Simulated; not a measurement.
# FeCo, LDA: a self-consistent calculation at fixed positions

Program: an electronic-structure code (development build), plane waves with its own PAW datasets. The cell is a known structure type with other elements put in, at an estimated volume. It was generated, and needn't be a real material.

## Input

Lengths are in Å, energies in eV and positions fractional. Keys for the starting density, mixing and convergence are left out.

```yaml
crystal:
  lattice:
    - [2.51841675, 0.0, 0.0]
    - [0.0, 2.51841675, 0.0]
    - [0.0, 0.0, 3.56157913]
  atoms:
    - { symbol: Fe, position: [0.0, 0.0, 0.0], spin: 3.13, spin_axis: [0.0, 0.0, 1.0] }
    - { symbol: Co, position: [0.5, 0.5, 0.5], spin: 2.35, spin_axis: [0.32327, 0.0, -0.94631] }
kpoints:
  mp_grid: { grid: [7, 7, 5], shift: [0.5, 0.5, 0.0] }
magnetization:
  noncollinear: true
  spin_orbit: false
scf:
  occupations: { method: methfessel_paxton, width: 0.0358 }
hamiltonian:
  pseudopotentials: { kind: paw }
  xc: lda
basis:
  ecutwfc: 420
```

## Result

The moments were held by a constraint that the input above leaves out: spin_locking {"lock_directions": true}.

- Free energy: -9482.3387 eV per cell, -4741.1693 eV per atom (its zero depends on the PAW datasets)
- Energy extrapolated to zero smearing: -9482.3387 eV per cell
- Valence electrons: 33
- k-points at the start of the run: 30
- Spin: spinor wavefunctions
- Total spin moment of the cell: about (0.0, 0.0, 1.8) μB

Electrons near each atom are the smooth valence density's integral over a sphere (radii in Å: Fe 1.40, Co 1.39). The spheres may overlap, only waves up to 11 Å⁻¹ are summed, and the values aren't ionic charges. The spin moments are the program's own, under a smooth weight round each atom that overlaps its neighbours', so an atom can show some of a neighbour's spin and they needn't add up to the total.

| Atom | Electrons | Spin moment (x, y, z), μB |
|---|---|---|
| Fe 1 | 16.00 | 0.00, 0.00, 1.72 |
| Co 2 | 17.01 | 0.00, 0.00, 0.04 |

Long-wave Fourier components of the smooth valence density, as its integral over the cell times exp(-iG·r), in electrons:

| h k l | d, Å | Re | Im |
|---|---|---|---|
| 0 0 1 | 3.562 | -1.15 | 0.00 |
| 0 1 0 | 2.518 | -1.19 | 0.00 |
| 1 0 0 | 2.518 | -1.19 | 0.00 |
| 0 1 1 | 2.056 | 18.3 | 0.00 |
| 0 1 -1 | 2.056 | 18.3 | 0.00 |
| 1 0 1 | 2.056 | 18.3 | 0.00 |
| 1 0 -1 | 2.056 | 18.3 | 0.00 |
| 0 0 2 | 1.781 | 15.9 | 0.00 |
| 1 1 0 | 1.781 | 15.9 | 0.00 |
| 1 -1 0 | 1.781 | 15.9 | 0.00 |
| 1 1 1 | 1.593 | -1.16 | 0.00 |
| 1 1 -1 | 1.593 | -1.16 | 0.00 |
| 1 -1 1 | 1.593 | -1.16 | 0.00 |
| 1 -1 -1 | 1.593 | -1.16 | 0.00 |
